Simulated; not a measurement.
# Os, r2SCAN50: a self-consistent calculation at fixed positions

Program: an electronic-structure code (development build), plane waves with its own PAW datasets. The system is an isolated atom, molecule or cluster in a periodic box.

## Input

Lengths are in Å, energies in eV and positions fractional. Keys for the starting density, mixing and convergence are left out.

```yaml
crystal:
  lattice:
    - [9.09372, 0.0, 0.0]
    - [0.0, 9.366969, 0.0]
    - [0.0, 0.0, 9.422901]
  atoms:
    - { symbol: Os, position: [0.5, 0.5, 0.5], spin: 4.0 }
kpoints:
  mp_grid: { grid: [1, 1, 1], shift: [0, 0, 0] }
magnetization:
  spin_polarized: true
scf:
  occupations: { method: fermi_dirac }
hamiltonian:
  pseudopotentials: { kind: paw }
  xc: r2scan50
basis:
  ecutwfc: 500
```

## Result

- Free energy: -11383.3315 eV per cell, -11383.3315 eV per atom (its zero depends on the PAW datasets)
- Energy extrapolated to zero smearing: -11383.3315 eV per cell
- Valence electrons: 16
- k-points at the start of the run: 1
- Spin: collinear
- Total spin moment of the cell: about 4.0 μB

Electrons near each atom are the smooth valence density's integral over a sphere (radii in Å: Os 1.40). The spheres may overlap, only waves up to 11 Å⁻¹ are summed, and the values aren't ionic charges. The spin moments are the program's own, from other spheres that don't overlap.

| Atom | Electrons | Spin moment, μB |
|---|---|---|
| Os 1 | 14.04 | 4.00 |

Long-wave Fourier components of the smooth valence density, as its integral over the cell times exp(-iG·r), in electrons:

| h k l | d, Å | Re | Im |
|---|---|---|---|
| 0 0 1 | 9.423 | -15.0 | 0.00 |
| 0 1 0 | 9.367 | -14.9 | 0.00 |
| 1 0 0 | 9.094 | -14.8 | 0.00 |
| 0 1 1 | 6.643 | 14.0 | 0.00 |
| 0 1 -1 | 6.643 | 14.0 | 0.00 |
| 1 0 1 | 6.543 | 13.9 | 0.00 |
| 1 0 -1 | 6.543 | 13.9 | 0.00 |
| 1 1 0 | 6.525 | 13.8 | 0.00 |
| 1 -1 0 | 6.525 | 13.8 | 0.00 |
| 1 1 1 | 5.364 | -13.0 | 0.00 |
| 1 1 -1 | 5.364 | -13.0 | 0.00 |
| 1 -1 1 | 5.364 | -13.0 | 0.00 |
| 1 -1 -1 | 5.364 | -13.0 | 0.00 |
| 0 0 2 | 4.712 | 12.5 | 0.00 |

This state isn't known to be the ground state.
